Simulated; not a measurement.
# Ag2YIn, PBE with spin-orbit coupling: a self-consistent calculation at fixed positions

Program: an electronic-structure code (development build), plane waves with its own PAW datasets. The cell is strained, with displaced atoms. It was generated, and needn't be a real material.

## Input

Lengths are in Å, energies in eV and positions fractional. Keys for the starting density, mixing and convergence are left out.

```yaml
crystal:
  lattice:
    - [-0.086674, 3.513854, 3.461582]
    - [3.477017, -0.025363, 3.400271]
    - [3.546864, 3.52239, -0.09521]
  atoms:
    - { symbol: Ag, position: [0.28653, 0.280412, 0.215567] }
    - { symbol: Ag, position: [0.781557, 0.737066, 0.751522] }
    - { symbol: "Y", position: [0.477367, 0.561802, 0.496798] }
    - { symbol: In, position: [0.051253, 0.043694, 0.913026] }
kpoints:
  mp_grid: { grid: [5, 5, 4], shift: [0.5, 0.5, 0.5] }
magnetization:
  noncollinear: true
  spin_orbit: true
scf:
  occupations: { method: fermi_dirac }
hamiltonian:
  pseudopotentials: { kind: paw_fr }
  xc: pbe
basis:
  ecutwfc: 420
```

## Result

- Free energy: -24636.2015 eV per cell, -6159.0504 eV per atom (its zero depends on the PAW datasets)
- Energy extrapolated to zero smearing: -24636.1758 eV per cell
- Valence electrons: 62
- k-points at the start of the run: 50
- Spin: spinor wavefunctions, with every site's spin moment under 0.01 μB

Electrons near each atom are the smooth valence density's integral over a sphere (radii in Å: Ag 1.40, Y 1.40, In 1.40). The spheres may overlap, only waves up to 11 Å⁻¹ are summed, and the values aren't ionic charges.

| Atom | Electrons |
|---|---|
| Ag 1 | 18.11 |
| Ag 2 | 18.12 |
| Y 3 | 8.88 |
| In 4 | 11.48 |

Long-wave Fourier components of the smooth valence density, as the integral over the cell of the density times exp(-iG·r), in electrons:

| h k l | d, Å | Re | Im |
|---|---|---|---|
| 0 0 1 | 4.133 | 4.46 | 5.17 |
| 1 0 0 | 4.119 | 1.58 | -3.93 |
| 0 1 0 | 4.024 | -1.43 | 0.31 |
| 1 1 1 | 3.985 | 3.77 | 0.89 |
| 0 1 1 | 3.553 | -14.0 | -1.32 |
| 1 0 1 | 3.531 | -13.3 | 6.01 |
| 1 1 0 | 3.476 | -13.6 | 1.05 |
| 1 0 -1 | 2.542 | 28.9 | -11.1 |
| 1 -1 0 | 2.511 | 31.1 | -1.63 |
| 1 1 2 | 2.498 | 31.0 | 0.81 |
| 0 1 -1 | 2.489 | 28.6 | -9.45 |
| 2 1 1 | 2.465 | 29.5 | -10.5 |
| 1 2 1 | 2.431 | 29.1 | -8.71 |
| 1 -1 -1 | 2.165 | 1.29 | -4.54 |

This state isn't known to be the ground state.
